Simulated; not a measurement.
# YBi, PBE: a self-consistent calculation at fixed positions

Program: an electronic-structure code (development build), plane waves with its own PAW datasets. The cell is a known structure type with other elements put in, then strained and with its atoms displaced. It was generated, and needn't be a real material.

## Input

Lengths are in Å, energies in eV and positions fractional. Keys for the starting density, mixing and convergence are left out.

```yaml
crystal:
  lattice:
    - [0.055565, 3.11809, 3.171736]
    - [3.211968, -0.034506, 3.261807]
    - [3.055771, 3.051964, 0.121691]
  atoms:
    - { symbol: "Y", position: [0.99552, 0.03978, 0.937679] }
    - { symbol: Bi, position: [0.489491, 0.586022, 0.423724] }
kpoints:
  mp_grid: { grid: [5, 5, 5], shift: [0.0, 0.5, 0.5] }
magnetization:
  spin_polarized: false
scf:
  occupations: { method: fermi_dirac }
  lower_state_search: "off"
hamiltonian:
  pseudopotentials: { kind: paw }
  xc: pbe
basis:
  ecutwfc: 420
```

## Result

- Free energy: -16246.9500 eV per cell, -8123.4750 eV per atom (its zero depends on the PAW datasets)
- Energy extrapolated to zero smearing: -16246.9458 eV per cell
- Valence electrons: 26
- k-points at the start of the run: 63
- Spin: not polarised

Electrons near each atom are the smooth valence density's integral over a sphere (radii in Å: Y 1.40, Bi 1.40). The spheres may overlap, only waves up to 11 Å⁻¹ are summed, and the values aren't ionic charges.

| Atom | Electrons |
|---|---|
| Y 1 | 8.85 |
| Bi 2 | 13.11 |

Long-wave Fourier components of the smooth valence density, as the integral over the cell of the density times exp(-iG·r), in electrons:

| h k l | d, Å | Re | Im |
|---|---|---|---|
| 0 1 0 | 3.711 | -2.10 | 3.43 |
| 1 1 1 | 3.655 | -3.34 | 1.04 |
| 1 0 0 | 3.572 | -3.17 | -0.45 |
| 0 0 1 | 3.471 | -2.53 | -1.92 |
| 1 1 0 | 3.150 | 12.8 | -5.02 |
| 1 0 1 | 3.101 | 11.9 | 6.44 |
| 0 1 1 | 3.099 | 13.5 | 0.26 |
| 1 2 1 | 2.288 | 8.31 | -3.08 |
| 1 -1 0 | 2.229 | 7.63 | 3.93 |
| 2 1 1 | 2.223 | 8.58 | 1.05 |
| 0 1 -1 | 2.197 | 5.40 | -6.39 |
| 1 1 2 | 2.157 | 7.16 | 4.05 |
| 1 0 -1 | 2.138 | 7.50 | -3.11 |
| 2 2 1 | 1.931 | -0.87 | 1.66 |

This state isn't known to be the ground state.
